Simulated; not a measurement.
# Pb2Fe2O6, a composed functional: a self-consistent calculation at fixed positions

Program: an electronic-structure code (development build), plane waves with its own PAW datasets. The cell is a known structure type with other elements put in, then strained and with its atoms displaced. It was generated, and needn't be a real material.

## Input

Lengths are in Å, energies in eV and positions fractional. Keys for the starting density, mixing and convergence are left out.

```yaml
crystal:
  lattice:
    - [5.64693, 0.002336, 0.001197]
    - [-2.821442, 4.887206, -0.000495]
    - [-2.821798, 1.628389, 4.680772]
  atoms:
    - { symbol: Pb, position: [0.969493, 0.982217, 0.995257] }
    - { symbol: Pb, position: [0.513463, 0.491603, 0.510065] }
    - { symbol: Fe, position: [0.202196, 0.741175, 0.666056] }
    - { symbol: Fe, position: [0.71245, 0.290651, 0.169] }
    - { symbol: O, position: [0.401891, 0.075441, 0.850761] }
    - { symbol: O, position: [0.94188, 0.491831, 0.866952] }
    - { symbol: O, position: [0.522753, 0.564277, 0.886769] }
    - { symbol: O, position: [0.452336, 0.097552, 0.380673] }
    - { symbol: O, position: [0.039668, 0.58184, 0.366062] }
    - { symbol: O, position: [0.87303, 0.953683, 0.340411] }
kpoints:
  mp_grid: { grid: [4, 4, 4], shift: [0.0, 0.0, 0.0] }
magnetization:
  spin_polarized: false
scf:
  occupations: { method: cold, width: 0.0925 }
  lower_state_search: "off"
hamiltonian:
  pseudopotentials: { kind: paw }
  xc: { exchange: pbe, correlation: lyp }
basis:
  ecutwfc: 420
```

## Result

- Free energy: -36147.0698 eV per cell, -3614.7070 eV per atom (its zero depends on the PAW datasets)
- Energy extrapolated to zero smearing: -36147.0732 eV per cell
- Valence electrons: 96
- k-points at the start of the run: 36
- Spin: not polarised

Electrons near each atom are the smooth valence density's integral over a sphere (radii in Å: Pb 1.40, Fe 1.40, O 0.95). The spheres may overlap, only waves up to 11 Å⁻¹ are summed, and the values aren't ionic charges.

| Atom | Electrons |
|---|---|
| Pb 1 | 11.94 |
| Pb 2 | 11.96 |
| Fe 3 | 15.96 |
| Fe 4 | 16.00 |
| O 5 | 5.55 |
| O 6 | 5.62 |
| O 7 | 5.62 |
| O 8 | 5.56 |
| O 9 | 5.62 |
| O 10 | 5.57 |

Long-wave Fourier components of the smooth valence density, as its integral over the cell times exp(-iG·r), in electrons:

| h k l | d, Å | Re | Im |
|---|---|---|---|
| 0 0 1 | 4.681 | 0.26 | 0.48 |
| 1 0 0 | 4.620 | -0.17 | 3.54 |
| 0 1 0 | 4.617 | -4.78 | 1.47 |
| 1 -1 -1 | 4.616 | 3.44 | 0.74 |
| 1 0 -1 | 4.013 | -12.6 | 14.1 |
| 1 -1 0 | 4.013 | -10.9 | -17.4 |
| 0 1 1 | 4.012 | -9.53 | -16.2 |
| 1 0 1 | 2.853 | 26.8 | 10.6 |
| 0 1 -1 | 2.852 | 24.3 | -5.78 |
| 1 -1 -2 | 2.851 | 25.0 | -7.80 |
| 1 1 0 | 2.824 | 25.1 | 8.99 |
| 2 -1 -1 | 2.824 | 25.5 | 2.86 |
| 1 -2 -1 | 2.822 | 26.4 | -0.68 |
| 1 -1 1 | 2.436 | 2.01 | -0.28 |

This state isn't known to be the ground state.
